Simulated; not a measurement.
# Ni3Co3P3, r2SCAN: a self-consistent calculation at fixed positions

Program: an electronic-structure code (development build), plane waves with its own PAW datasets. The cell is disordered. It was generated, and needn't be a real material.

## Input

Lengths are in Å, energies in eV and positions fractional. Keys for the starting density, mixing and convergence are left out.

```yaml
crystal:
  lattice:
    - [4.878173, -1.090627, -0.352694]
    - [0.360537, 4.739702, -1.82825]
    - [-0.167891, -0.225339, 4.302314]
  atoms:
    - { symbol: Ni, position: [0.106736, 0.448587, 0.307545] }
    - { symbol: Ni, position: [0.368291, 0.337855, 0.711712] }
    - { symbol: Ni, position: [0.098518, 0.010117, 0.837715] }
    - { symbol: Co, position: [0.259324, 0.877824, 0.267575] }
    - { symbol: Co, position: [0.499519, 0.81329, 0.804845] }
    - { symbol: Co, position: [0.697904, 0.132587, 0.365539] }
    - { symbol: P, position: [0.994521, 0.532092, 0.814259] }
    - { symbol: P, position: [0.537521, 0.536779, 0.264576] }
    - { symbol: P, position: [0.742171, 0.235788, 0.919811] }
kpoints:
  mp_grid: { grid: [4, 4, 5], shift: [0.0, 0.0, 0.5] }
magnetization:
  spin_polarized: false
scf:
  occupations: { method: gaussian, width: 0.2975 }
  lower_state_search: "off"
hamiltonian:
  pseudopotentials: { kind: paw }
  xc: r2scan
basis:
  ecutwfc: 500
```

## Result

- Free energy: -35205.4280 eV per cell, -3911.7142 eV per atom (its zero depends on the PAW datasets)
- Energy extrapolated to zero smearing: -35205.2161 eV per cell
- Valence electrons: 120
- k-points at the start of the run: 42
- Spin: not polarised

Electrons near each atom are the smooth valence density's integral over a sphere (radii in Å: Ni 1.38, Co 1.39, P 1.39). The spheres may overlap, only waves up to 11 Å⁻¹ are summed, and the values aren't ionic charges.

| Atom | Electrons |
|---|---|
| Ni 1 | 18.58 |
| Ni 2 | 18.60 |
| Ni 3 | 18.14 |
| Co 4 | 17.30 |
| Co 5 | 17.31 |
| Co 6 | 17.32 |
| P 7 | 5.44 |
| P 8 | 5.29 |
| P 9 | 6.11 |

Long-wave Fourier components of the smooth valence density, as its integral over the cell times exp(-iG·r), in electrons:

| h k l | d, Å | Re | Im |
|---|---|---|---|
| 1 0 0 | 4.921 | -6.06 | -27.7 |
| 0 1 0 | 4.584 | 12.9 | -8.33 |
| 0 1 -1 | 3.888 | 8.79 | 5.48 |
| 0 0 1 | 3.885 | -4.00 | 3.22 |
| 1 -1 0 | 3.665 | -11.6 | 10.1 |
| 1 0 -1 | 3.310 | -0.81 | 10.7 |
| 1 1 0 | 3.111 | 5.30 | -1.32 |
| 1 1 -1 | 3.077 | -2.38 | -17.0 |
| 1 -1 1 | 3.025 | 14.2 | 33.3 |
| 1 0 1 | 2.842 | 7.80 | -18.1 |
| 0 2 -1 | 2.490 | 8.96 | 14.4 |
| 0 1 1 | 2.488 | 6.90 | 16.4 |
| 2 0 0 | 2.460 | -2.21 | -17.2 |
| 1 -1 -1 | 2.411 | 6.31 | -40.9 |

This state isn't known to be the ground state.
